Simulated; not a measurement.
# Pt4Sr, r2SCAN: a self-consistent calculation at fixed positions

Program: an electronic-structure code (development build), plane waves with its own PAW datasets. The cell is a crystal's, with a point defect. It was generated, and needn't be a real material.

## Input

Lengths are in Å, energies in eV and positions fractional. Keys for the starting density, mixing and convergence are left out.

```yaml
crystal:
  lattice:
    - [5.665124, -0.006212, 0.109819]
    - [-2.837942, 4.757856, -0.077147]
    - [0.0888, -0.020763, 4.354591]
  atoms:
    - { symbol: Pt, position: [0.502107, 0.04223, 0.5598] }
    - { symbol: Pt, position: [0.547069, 0.502212, 0.519146] }
    - { symbol: Pt, position: [0.398162, 0.671553, 0.967084] }
    - { symbol: Pt, position: [0.645152, 0.307539, 0.003562] }
    - { symbol: Sr, position: [0.04292, 0.028486, 0.002317] }
kpoints:
  mp_grid: { grid: [4, 4, 4], shift: [0.0, 0.0, 0.0] }
magnetization:
  spin_polarized: false
scf:
  occupations: { method: cold, width: 0.0626 }
  lower_state_search: "off"
hamiltonian:
  pseudopotentials: { kind: paw }
  xc: r2scan
basis:
  ecutwfc: 500
```

## Result

- Free energy: -53702.1303 eV per cell, -10740.4261 eV per atom (its zero depends on the PAW datasets)
- Energy extrapolated to zero smearing: -53702.1328 eV per cell
- Valence electrons: 82
- k-points at the start of the run: 36
- Spin: not polarised

Electrons near each atom are the smooth valence density's integral over a sphere (radii in Å: Pt 1.40, Sr 1.40). The spheres may overlap, only waves up to 11 Å⁻¹ are summed, and the values aren't ionic charges.

| Atom | Electrons |
|---|---|
| Pt 1 | 17.26 |
| Pt 2 | 17.17 |
| Pt 3 | 17.02 |
| Pt 4 | 17.23 |
| Sr 5 | 8.04 |

Long-wave Fourier components of the smooth valence density, as its integral over the cell times exp(-iG·r), in electrons:

| h k l | d, Å | Re | Im |
|---|---|---|---|
| 1 -1 0 | 4.869 | -3.04 | -6.37 |
| 1 0 0 | 4.861 | -42.8 | 5.43 |
| 0 1 0 | 4.755 | -5.87 | -5.62 |
| 0 0 1 | 4.352 | 7.37 | 9.33 |
| 1 -1 1 | 3.309 | -4.46 | 3.81 |
| 1 0 1 | 3.291 | 11.7 | -9.98 |
| 0 1 -1 | 3.225 | -2.06 | -0.65 |
| 1 0 -1 | 3.196 | 9.00 | 4.94 |
| 0 1 1 | 3.195 | -4.61 | 2.50 |
| 1 -1 -1 | 3.184 | -2.10 | 9.82 |
| 2 -1 0 | 2.831 | 22.5 | 0.41 |
| 1 -2 0 | 2.768 | 5.09 | -7.31 |
| 1 1 0 | 2.764 | 21.9 | -3.26 |
| 2 -2 0 | 2.434 | 6.00 | 4.06 |

This state isn't known to be the ground state.
